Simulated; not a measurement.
# Rh2O4, r2SCAN +U: a self-consistent calculation at fixed positions

Program: an electronic-structure code (development build), plane waves with its own PAW datasets. The cell is a known structure type with other elements put in, at an estimated volume. It was generated, and needn't be a real material.

## Input

Lengths are in Å, energies in eV and positions fractional. Keys for the starting density, mixing and convergence are left out.

```yaml
crystal:
  lattice:
    - [4.50095413, 0.0, 0.0]
    - [0.0, 4.50095413, 0.0]
    - [0.0, 0.0, 2.95870974]
  symmetry: { detect: false, time_reversal: true }
  atoms:
    - { symbol: Rh, position: [0.0, 0.0, 0.0], spin: 5.0 }
    - { symbol: Rh, position: [0.5, 0.5, 0.5], spin: -5.0 }
    - { symbol: O, position: [0.304, 0.304, 0.0] }
    - { symbol: O, position: [0.696, 0.696, 0.0] }
    - { symbol: O, position: [0.804, 0.196, 0.5] }
    - { symbol: O, position: [0.196, 0.804, 0.5] }
kpoints:
  mp_grid: { grid: [4, 4, 6], shift: [0.0, 0.0, 0.5] }
magnetization:
  spin_polarized: true
scf:
  occupations: { method: gaussian, width: 0.0438 }
  lower_state_search: "off"
hamiltonian:
  pseudopotentials: { kind: paw }
  xc: r2scan
  hubbard:
    projectors: all-electron-ortho-atomic
    sites: [{ l: d, u_eff: 3.13, site: 0 }, { l: d, u_eff: 3.13, site: 1 }]
basis:
  ecutwfc: 500
```

## Result

- Free energy: -15095.5082 eV per cell, -2515.9180 eV per atom (its zero depends on the PAW datasets)
- Energy extrapolated to zero smearing: -15095.5081 eV per cell
- Valence electrons: 58
- k-points at the start of the run: 48
- Spin: collinear
- Total spin moment of the cell: about -1.9 μB

Electrons near each atom are the smooth valence density's integral over a sphere (radii in Å: Rh 1.40, O 0.95). The spheres may overlap, only waves up to 11 Å⁻¹ are summed, and the values aren't ionic charges. The spin moments are the program's own, from other spheres that don't overlap.

| Atom | Electrons | Spin moment, μB |
|---|---|---|
| Rh 1 | 17.25 | -0.39 |
| Rh 2 | 17.25 | -0.39 |
| O 3 | 5.78 | -0.24 |
| O 4 | 5.78 | -0.24 |
| O 5 | 5.78 | -0.24 |
| O 6 | 5.78 | -0.24 |

Long-wave Fourier components of the smooth valence density, as its integral over the cell times exp(-iG·r), in electrons:

| h k l | d, Å | Re | Im |
|---|---|---|---|
| 1 1 0 | 3.183 | 23.9 | 0.00 |
| 1 -1 0 | 3.183 | 23.9 | 0.00 |
| 0 1 1 | 2.472 | 12.4 | 0.00 |
| 0 1 -1 | 2.472 | 12.4 | 0.00 |
| 1 0 1 | 2.472 | 12.4 | 0.00 |
| 1 0 -1 | 2.472 | 12.4 | 0.00 |
| 0 2 0 | 2.251 | 4.98 | 0.00 |
| 2 0 0 | 2.251 | 4.98 | 0.00 |
| 1 1 1 | 2.167 | -11.8 | 0.00 |
| 1 1 -1 | 2.167 | -11.8 | 0.00 |
| 1 -1 1 | 2.167 | 11.8 | 0.00 |
| 1 -1 -1 | 2.167 | 11.8 | 0.00 |
| 1 2 0 | 2.013 | 7.23 | 0.00 |
| 1 -2 0 | 2.013 | -7.23 | 0.00 |

This state isn't known to be the ground state.
